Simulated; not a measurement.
# ZnY, ωPBEh: a self-consistent calculation at fixed positions

Program: an electronic-structure code (development build), plane waves with its own PAW datasets. The cell is a known structure type with other elements put in, at an estimated volume. It was generated, and needn't be a real material.

## Input

Lengths are in Å, energies in eV and positions fractional. Keys for the starting density, mixing and convergence are left out.

```yaml
crystal:
  lattice:
    - [3.771626, 0.0, 0.0]
    - [0.0, 3.771626, 0.0]
    - [0.0, 0.0, 3.771626]
  atoms:
    - { symbol: Zn, position: [0.0, 0.0, 0.0] }
    - { symbol: "Y", position: [0.5, 0.5, 0.5] }
kpoints:
  mp_grid: { grid: [3, 3, 3], shift: [0, 0, 0] }
magnetization:
  spin_polarized: false
scf:
  occupations: { method: fermi_dirac }
hamiltonian:
  pseudopotentials: { kind: paw }
  xc: wpbeh
basis:
  ecutwfc: 420
```

## Result

The hybrid ran on the mesh above. Its free energy and density were then corrected to a 5×5×5 mesh, by adding the change that a PBE run showed between the two meshes.

- Free energy: -7169.7370 eV per cell, -3584.8685 eV per atom (its zero depends on the PAW datasets)
- Valence electrons: 23
- k-points at the start of the run: 4
- Spin: not polarised

Electrons near each atom are the smooth valence density's integral over a sphere (radii in Å: Zn 1.40, Y 1.40). The spheres may overlap, only waves up to 11 Å⁻¹ are summed, and the values aren't ionic charges.

| Atom | Electrons |
|---|---|
| Zn 1 | 11.09 |
| Y 2 | 8.68 |

Long-wave Fourier components of the smooth valence density, as its integral over the cell times exp(-iG·r), in electrons:

| h k l | d, Å | Re | Im |
|---|---|---|---|
| 0 0 1 | 3.772 | 3.01 | 0.00 |
| 0 1 0 | 3.772 | 3.01 | 0.00 |
| 1 0 0 | 3.772 | 3.01 | 0.00 |
| 0 1 1 | 2.667 | 12.3 | 0.00 |
| 0 1 -1 | 2.667 | 12.3 | 0.00 |
| 1 0 1 | 2.667 | 12.3 | 0.00 |
| 1 0 -1 | 2.667 | 12.3 | 0.00 |
| 1 1 0 | 2.667 | 12.3 | 0.00 |
| 1 -1 0 | 2.667 | 12.3 | 0.00 |
| 1 1 1 | 2.178 | 3.38 | 0.00 |
| 1 1 -1 | 2.178 | 3.38 | 0.00 |
| 1 -1 1 | 2.178 | 3.38 | 0.00 |
| 1 -1 -1 | 2.178 | 3.38 | 0.00 |
| 0 0 2 | 1.886 | 8.67 | 0.00 |

This state isn't known to be the ground state.
